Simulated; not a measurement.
# Rb4Ge2S6Si, r2SCAN: a self-consistent calculation at fixed positions

Program: an electronic-structure code (development build), plane waves with its own PAW datasets. The cell is a crystal's, with a point defect. It was generated, and needn't be a real material.

## Input

Lengths are in Å, energies in eV and positions fractional. Keys for the starting density, mixing and convergence are left out.

```yaml
crystal:
  lattice:
    - [-0.025583, 7.011079, -0.067973]
    - [7.027069, -3.530444, -0.124365]
    - [1.402907, 3.578782, -8.388124]
  atoms:
    - { symbol: Rb, position: [0.87382, 0.561058, 0.817204] }
    - { symbol: Rb, position: [0.108071, 0.428568, 0.19891] }
    - { symbol: Rb, position: [0.269883, 0.197771, 0.644225] }
    - { symbol: Rb, position: [0.711761, 0.782906, 0.355219] }
    - { symbol: Ge, position: [0.433074, 0.057066, 0.188007] }
    - { symbol: Ge, position: [0.56399, 0.947143, 0.824453] }
    - { symbol: S, position: [0.741326, 0.987902, 0.981746] }
    - { symbol: S, position: [0.267973, 0.009701, 0.988961] }
    - { symbol: S, position: [0.575307, 0.361259, 0.222843] }
    - { symbol: S, position: [0.433352, 0.638541, 0.787818] }
    - { symbol: S, position: [0.203199, 0.813376, 0.395555] }
    - { symbol: S, position: [0.7956, 0.179668, 0.588969] }
    - { symbol: Si, position: [0.827309, 0.18348, 0.794198] }
kpoints:
  mp_grid: { grid: [3, 3, 2], shift: [0.0, 0.5, 0.0] }
magnetization:
  spin_polarized: false
scf:
  occupations: { method: fermi_dirac }
  lower_state_search: "off"
hamiltonian:
  pseudopotentials: { kind: paw }
  xc: r2scan
basis:
  ecutwfc: 500
```

## Result

- Free energy: -27795.5754 eV per cell, -2138.1212 eV per atom (its zero depends on the PAW datasets)
- Energy extrapolated to zero smearing: -27795.5127 eV per cell
- Valence electrons: 104
- k-points at the start of the run: 10
- Spin: not polarised

Electrons near each atom are the smooth valence density's integral over a sphere (radii in Å: Rb 1.40, Ge 1.40, S 1.32, Si 1.40). The spheres may overlap, only waves up to 11 Å⁻¹ are summed, and the values aren't ionic charges.

| Atom | Electrons |
|---|---|
| Rb 1 | 7.50 |
| Rb 2 | 7.46 |
| Rb 3 | 7.48 |
| Rb 4 | 7.44 |
| Ge 5 | 13.06 |
| Ge 6 | 13.91 |
| S 7 | 5.64 |
| S 8 | 5.32 |
| S 9 | 5.32 |
| S 10 | 5.28 |
| S 11 | 5.29 |
| S 12 | 5.56 |
| Si 13 | 4.91 |

Long-wave Fourier components of the smooth valence density, as its integral over the cell times exp(-iG·r), in electrons:

| h k l | d, Å | Re | Im |
|---|---|---|---|
| 0 0 1 | 8.319 | 12.0 | 3.08 |
| 0 1 0 | 6.889 | 23.3 | -3.18 |
| 1 0 1 | 6.034 | -19.6 | 2.71 |
| 1 -1 0 | 6.009 | -18.1 | 1.71 |
| 0 1 1 | 5.881 | 6.12 | 2.25 |
| 1 -1 1 | 5.742 | -25.4 | -0.43 |
| 1 0 0 | 5.641 | -20.2 | 2.88 |
| 0 1 -1 | 4.872 | 9.86 | -2.23 |
| 1 0 2 | 4.369 | -2.32 | -1.89 |
| 1 -1 -1 | 4.306 | 2.87 | 0.92 |
| 0 0 2 | 4.159 | -24.2 | 5.56 |
| 1 -1 2 | 4.020 | -0.05 | -2.36 |
| 1 0 -1 | 3.944 | 1.53 | 0.25 |
| 0 1 2 | 3.903 | -20.6 | 3.32 |

This state isn't known to be the ground state.
